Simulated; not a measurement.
# AgNCu3, HSE06: a self-consistent calculation at fixed positions

Program: an electronic-structure code (development build), plane waves with its own PAW datasets. The cell is a known structure type with other elements put in, at an estimated volume. It was generated, and needn't be a real material.

## Input

Lengths are in Å, energies in eV and positions fractional. Keys for the starting density, mixing and convergence are left out.

```yaml
crystal:
  lattice:
    - [3.9707153, 0.0, 0.0]
    - [0.0, 3.9707153, 0.0]
    - [0.0, 0.0, 3.9707153]
  atoms:
    - { symbol: Ag, position: [0.0, 0.0, 0.0] }
    - { symbol: "N", position: [0.5, 0.5, 0.5] }
    - { symbol: Cu, position: [0.0, 0.5, 0.5], spin: 1.0 }
    - { symbol: Cu, position: [0.5, 0.0, 0.5], spin: 1.0 }
    - { symbol: Cu, position: [0.5, 0.5, 0.0], spin: 1.0 }
kpoints:
  mp_grid: { grid: [5, 5, 5], shift: [0, 0, 0] }
magnetization:
  spin_polarized: true
scf:
  occupations: { method: gaussian, width: 0.0349 }
hamiltonian:
  pseudopotentials: { kind: paw }
  xc: hse06
basis:
  ecutwfc: 420
```

## Result

- Free energy: -27848.8296 eV per cell, -5569.7659 eV per atom (its zero depends on the PAW datasets)
- Energy extrapolated to zero smearing: -27848.8293 eV per cell
- Valence electrons: 81
- k-points at the start of the run: 10
- Spin: collinear
- Total spin moment of the cell: about 0.1 μB

Electrons near each atom are the smooth valence density's integral over a sphere (radii in Å: Ag 1.40, N 1.02, Cu 1.40). The spheres may overlap, only waves up to 11 Å⁻¹ are summed, and the values aren't ionic charges. The spin moments are the program's own, from other spheres that don't overlap.

| Atom | Electrons | Spin moment, μB |
|---|---|---|
| Ag 1 | 18.10 | 0.00 |
| N 2 | 4.88 | 0.01 |
| Cu 3 | 18.77 | 0.01 |
| Cu 4 | 18.77 | 0.01 |
| Cu 5 | 18.77 | 0.01 |

Long-wave Fourier components of the smooth valence density, as its integral over the cell times exp(-iG·r), in electrons:

| h k l | d, Å | Re | Im |
|---|---|---|---|
| 0 0 1 | 3.971 | -5.23 | 0.00 |
| 0 1 0 | 3.971 | -5.23 | 0.00 |
| 1 0 0 | 3.971 | -5.23 | 0.00 |
| 0 1 1 | 2.808 | 1.03 | 0.00 |
| 0 1 -1 | 2.808 | 1.03 | 0.00 |
| 1 0 1 | 2.808 | 1.03 | 0.00 |
| 1 0 -1 | 2.808 | 1.03 | 0.00 |
| 1 1 0 | 2.808 | 1.03 | 0.00 |
| 1 -1 0 | 2.808 | 1.03 | 0.00 |
| 1 1 1 | 2.292 | 45.2 | 0.00 |
| 1 1 -1 | 2.292 | 45.2 | 0.00 |
| 1 -1 1 | 2.292 | 45.2 | 0.00 |
| 1 -1 -1 | 2.292 | 45.2 | 0.00 |
| 0 0 2 | 1.985 | 44.4 | 0.00 |

This state isn't known to be the ground state.
